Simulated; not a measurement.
# Ni2Ti2O6, PBE +U: a self-consistent calculation at fixed positions

Program: an electronic-structure code (development build), plane waves with its own PAW datasets. The cell is strained, with displaced atoms. It was generated, and needn't be a real material.

## Input

Lengths are in Å, energies in eV and positions fractional. Keys for the starting density, mixing and convergence are left out.

```yaml
crystal:
  lattice:
    - [2.373611, 4.377364, -0.058914]
    - [-2.574751, 4.493492, 0.02014]
    - [-0.005179, -2.977404, 4.638233]
  atoms:
    - { symbol: Ni, position: [0.347788, 0.346619, 0.052531], spin: 2.0 }
    - { symbol: Ni, position: [0.653235, 0.650948, 0.946518], spin: 2.0 }
    - { symbol: Ti, position: [0.140303, 0.15326, 0.434556], spin: 1.0 }
    - { symbol: Ti, position: [0.860693, 0.842543, 0.561208], spin: 1.0 }
    - { symbol: O, position: [0.565146, 0.943604, 0.728365] }
    - { symbol: O, position: [0.226271, 0.573515, 0.745795] }
    - { symbol: O, position: [0.953773, 0.227252, 0.74285] }
    - { symbol: O, position: [0.441993, 0.052825, 0.268755] }
    - { symbol: O, position: [0.769994, 0.436604, 0.259342] }
    - { symbol: O, position: [0.050243, 0.772519, 0.263595] }
kpoints:
  mp_grid: { grid: [5, 4, 4], shift: [0.5, 0.0, 0.5] }
magnetization:
  spin_polarized: true
scf:
  occupations: { method: fermi_dirac, width: 0.1118 }
hamiltonian:
  pseudopotentials: { kind: paw }
  xc: pbe
  hubbard:
    projectors: all-electron-ortho-atomic
    sites:
      - { species: Ni, l: d, u_eff: 2.21 }
      - { species: Ti, l: d, u_eff: 6.88 }
basis:
  ecutwfc: 420
```

## Result

- Free energy: -20076.4432 eV per cell, -2007.6443 eV per atom (its zero depends on the PAW datasets)
- Energy extrapolated to zero smearing: -20076.4431 eV per cell
- Valence electrons: 96
- k-points at the start of the run: 40
- Spin: collinear
- Total spin moment of the cell: about 4.0 μB

Electrons near each atom are the smooth valence density's integral over a sphere (radii in Å: Ni 1.38, Ti 1.40, O 0.95). The spheres may overlap, only waves up to 11 Å⁻¹ are summed, and the values aren't ionic charges. The spin moments are the program's own, from other spheres that don't overlap.

| Atom | Electrons | Spin moment, μB |
|---|---|---|
| Ni 1 | 17.55 | 1.60 |
| Ni 2 | 17.55 | 1.60 |
| Ti 3 | 12.00 | 0.05 |
| Ti 4 | 12.18 | 0.05 |
| O 5 | 5.81 | 0.07 |
| O 6 | 5.82 | 0.07 |
| O 7 | 5.76 | 0.10 |
| O 8 | 5.81 | 0.07 |
| O 9 | 5.82 | 0.07 |
| O 10 | 5.77 | 0.09 |

Long-wave Fourier components of the smooth valence density, as the integral over the cell of the density times exp(-iG·r), in electrons:

| h k l | d, Å | Re | Im |
|---|---|---|---|
| 0 0 1 | 4.623 | 10.1 | -0.12 |
| 1 1 -1 | 4.234 | -6.16 | -0.23 |
| 0 1 0 | 4.227 | -5.91 | 0.42 |
| 1 0 0 | 4.014 | -4.62 | 0.14 |
| 1 1 0 | 3.718 | -17.3 | -0.08 |
| 0 1 -1 | 3.679 | -14.6 | -0.32 |
| 1 0 -1 | 3.667 | -15.3 | -0.30 |
| 0 1 1 | 2.756 | -30.8 | -0.61 |
| 1 1 -2 | 2.744 | -31.1 | -0.13 |
| 1 0 1 | 2.642 | -28.7 | -0.02 |
| 1 2 -1 | 2.589 | 26.1 | 0.54 |
| 2 1 -1 | 2.486 | 24.6 | 0.08 |
| 1 -1 0 | 2.471 | 24.9 | -0.44 |
| 1 0 -2 | 2.355 | -1.66 | -0.44 |

This state isn't known to be the ground state.
